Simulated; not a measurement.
# PrSe, r2SCAN: a self-consistent calculation at fixed positions

Program: an electronic-structure code (development build), plane waves with its own PAW datasets. The cell is a known structure type with other elements put in, then strained and with its atoms displaced. It was generated, and needn't be a real material.

## Input

Lengths are in Å, energies in eV and positions fractional. Keys for the starting density, mixing and convergence are left out.

```yaml
crystal:
  lattice:
    - [-0.027892, 3.206983, 3.167662]
    - [3.093017, -0.027197, 3.166967]
    - [3.135252, 3.248523, -0.069432]
  atoms:
    - { symbol: Pr, position: [0.0623, 0.995695, 0.012313] }
    - { symbol: Se, position: [0.524122, 0.468245, 0.549846] }
kpoints:
  mp_grid: { grid: [5, 5, 5], shift: [0.0, 0.0, 0.5] }
magnetization:
  spin_polarized: false
scf:
  occupations: { method: fermi_dirac }
  lower_state_search: standard
hamiltonian:
  pseudopotentials: { kind: paw }
  xc: r2scan
basis:
  ecutwfc: 500
```

## Result

- Free energy: -12429.3515 eV per cell, -6214.6758 eV per atom (its zero depends on the PAW datasets)
- Energy extrapolated to zero smearing: -12429.1723 eV per cell
- Valence electrons: 29
- k-points at the start of the run: 63
- Spin: not polarised

Electrons near each atom are the smooth valence density's integral over a sphere (radii in Å: Pr 1.40, Se 1.40). The spheres may overlap, only waves up to 11 Å⁻¹ are summed, and the values aren't ionic charges.

| Atom | Electrons |
|---|---|
| Pr 1 | 10.35 |
| Se 2 | 15.07 |

Long-wave Fourier components of the smooth valence density, as the integral over the cell of the density times exp(-iG·r), in electrons:

| h k l | d, Å | Re | Im |
|---|---|---|---|
| 0 0 1 | 3.742 | -4.54 | 3.29 |
| 1 0 0 | 3.679 | -5.56 | -0.89 |
| 0 1 0 | 3.675 | -4.92 | -2.25 |
| 1 1 1 | 3.635 | -5.42 | 0.18 |
| 1 0 1 | 3.241 | 15.8 | -7.95 |
| 1 1 0 | 3.201 | 17.1 | -1.64 |
| 0 1 1 | 3.127 | 17.1 | -1.56 |
| 0 1 -1 | 2.302 | 11.3 | 4.73 |
| 1 0 -1 | 2.262 | 11.9 | 0.33 |
| 1 1 2 | 2.255 | 10.3 | -6.46 |
| 2 1 1 | 2.253 | 10.3 | -6.06 |
| 1 -1 0 | 2.246 | 11.2 | -4.36 |
| 1 2 1 | 2.213 | 11.5 | -1.88 |
| 1 0 2 | 1.963 | -3.33 | 4.08 |

This state isn't known to be the ground state. Spin polarisation was switched off, and a magnetic state may lie much lower.
